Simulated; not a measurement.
# Zn2Se2N4H8, r2SCAN: a self-consistent calculation at fixed positions

Program: an electronic-structure code (development build), plane waves with its own PAW datasets. The cell is a known structure type with other elements put in, then strained and with its atoms displaced. It was generated, and needn't be a real material.

## Input

Lengths are in Å, energies in eV and positions fractional. Keys for the starting density, mixing and convergence are left out.

```yaml
crystal:
  lattice:
    - [4.051619, -0.027236, 0.048624]
    - [-0.044547, 6.865346, -0.030504]
    - [-1.004515, -0.024558, 6.966042]
  atoms:
    - { symbol: Zn, position: [0.742282, 0.959317, 0.544044] }
    - { symbol: Zn, position: [0.248235, 0.452351, 0.444953] }
    - { symbol: Se, position: [0.770079, 0.335415, 0.620922] }
    - { symbol: Se, position: [0.222424, 0.830982, 0.375565] }
    - { symbol: "N", position: [0.826049, 0.843635, 0.812781] }
    - { symbol: "N", position: [0.173645, 0.335137, 0.174005] }
    - { symbol: H, position: [0.823694, 0.696709, 0.800472] }
    - { symbol: H, position: [0.177664, 0.20824, 0.197445] }
    - { symbol: H, position: [0.062247, 0.862633, 0.87973] }
    - { symbol: H, position: [0.951482, 0.366966, 0.114601] }
    - { symbol: "N", position: [0.620115, 0.901874, 0.933108] }
    - { symbol: "N", position: [0.390285, 0.4004, 0.066658] }
    - { symbol: H, position: [0.582572, 0.03229, 0.902794] }
    - { symbol: H, position: [0.40844, 0.553214, 0.07919] }
    - { symbol: H, position: [0.760216, 0.876935, 0.050971] }
    - { symbol: H, position: [0.237472, 0.378091, 0.929506] }
kpoints:
  mp_grid: { grid: [5, 3, 3], shift: [0.0, 0.0, 0.0] }
magnetization:
  spin_polarized: false
scf:
  occupations: { method: tetrahedron }
  lower_state_search: "off"
hamiltonian:
  pseudopotentials: { kind: paw }
  xc: r2scan
basis:
  ecutwfc: 500
```

## Result

- Free energy: -19276.6476 eV per cell, -1204.7905 eV per atom (its zero depends on the PAW datasets)
- Valence electrons: 84
- k-points at the start of the run: 23
- Spin: not polarised

Electrons near each atom are the smooth valence density's integral over a sphere (radii in Å: Zn 1.40, Se 1.40, N 1.02, H 0.66). The spheres may overlap, only waves up to 11 Å⁻¹ are summed, and the values aren't ionic charges.

| Atom | Electrons |
|---|---|
| Zn 1 | 11.29 |
| Zn 2 | 11.27 |
| Se 3 | 15.08 |
| Se 4 | 15.07 |
| N 5 | 5.80 |
| N 6 | 6.01 |
| H 7 | 0.98 |
| H 8 | 1.25 |
| H 9 | 0.98 |
| H 10 | 1.07 |
| N 11 | 5.89 |
| N 12 | 5.69 |
| H 13 | 1.15 |
| H 14 | 0.91 |
| H 15 | 1.09 |
| H 16 | 0.87 |

Long-wave Fourier components of the smooth valence density, as its integral over the cell times exp(-iG·r), in electrons:

| h k l | d, Å | Re | Im |
|---|---|---|---|
| 0 0 1 | 6.977 | -25.0 | -0.58 |
| 0 1 0 | 6.865 | -0.04 | -0.30 |
| 0 1 -1 | 4.915 | -4.73 | -3.97 |
| 0 1 1 | 4.872 | 4.55 | 4.22 |
| 1 0 0 | 4.017 | 1.84 | 0.20 |
| 1 0 -1 | 3.697 | 25.5 | -0.03 |
| 0 0 2 | 3.489 | 16.2 | 0.81 |
| 1 -1 0 | 3.489 | -5.92 | 13.7 |
| 1 1 0 | 3.446 | 5.50 | 14.3 |
| 0 2 0 | 3.432 | 2.38 | 45.2 |
| 1 0 1 | 3.299 | -35.4 | -1.03 |
| 1 -1 -1 | 3.266 | 14.6 | -0.07 |
| 1 1 -1 | 3.243 | -14.5 | -0.71 |
| 0 1 -2 | 3.121 | 25.0 | -10.3 |

This state isn't known to be the ground state.
